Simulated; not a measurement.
# RbLuO2, r2SCAN: a self-consistent calculation at fixed positions

Program: an electronic-structure code (development build), plane waves with its own PAW datasets. The cell matches entry 1528053 of the Crystallography Open Database, at 1.014 times its volume per atom.

## Input

Lengths are in Å, energies in eV and positions fractional. Keys for the starting density, mixing and convergence are left out.

```yaml
crystal:
  lattice:
    - [3.415915, 0.0, 0.0]
    - [-1.707957, 2.958273, 0.0]
    - [0.0, -1.972179, 6.41321]
  atoms:
    - { symbol: Rb, position: [0.0, 0.0, 0.0] }
    - { symbol: Lu, position: [0.5, 0.0, 0.5] }
    - { symbol: O, position: [0.223, 0.446, 0.669] }
    - { symbol: O, position: [0.777, 0.554, 0.331] }
kpoints:
  mp_grid: { grid: [6, 6, 3], shift: [0.0, 0.5, 0.0] }
magnetization:
  spin_polarized: false
scf:
  occupations: { method: fermi_dirac }
  lower_state_search: "off"
hamiltonian:
  pseudopotentials: { kind: paw }
  xc: r2scan
basis:
  ecutwfc: 500
```

## Result

- Free energy: -19165.4489 eV per cell, -4791.3622 eV per atom (its zero depends on the PAW datasets)
- Energy extrapolated to zero smearing: -19165.4489 eV per cell
- Valence electrons: 46
- k-points at the start of the run: 33
- Spin: not polarised

Electrons near each atom are the smooth valence density's integral over a sphere (radii in Å: Rb 1.40, Lu 1.40, O 0.95). The spheres may overlap, only waves up to 11 Å⁻¹ are summed, and the values aren't ionic charges.

| Atom | Electrons |
|---|---|
| Rb 1 | 7.54 |
| Lu 2 | 23.10 |
| O 3 | 5.73 |
| O 4 | 5.73 |

Long-wave Fourier components of the smooth valence density, as its integral over the cell times exp(-iG·r), in electrons:

| h k l | d, Å | Re | Im |
|---|---|---|---|
| 0 0 1 | 6.413 | -20.9 | 0.00 |
| 0 0 2 | 3.207 | 17.3 | 0.00 |
| 0 1 -1 | 2.924 | -11.4 | 0.00 |
| 1 0 0 | 2.924 | -11.4 | 0.00 |
| 1 -1 0 | 2.924 | -11.4 | 0.00 |
| 0 1 0 | 2.828 | 12.1 | 0.00 |
| 1 0 -1 | 2.828 | 12.1 | 0.00 |
| 1 -1 1 | 2.828 | 12.1 | 0.00 |
| 0 1 -2 | 2.520 | 24.9 | 0.00 |
| 1 -1 -1 | 2.520 | 24.9 | 0.00 |
| 1 0 1 | 2.520 | 24.9 | 0.00 |
| 0 1 1 | 2.345 | -6.28 | 0.00 |
| 1 0 -2 | 2.345 | -6.28 | 0.00 |
| 1 -1 2 | 2.345 | -6.28 | 0.00 |

This state isn't known to be the ground state.
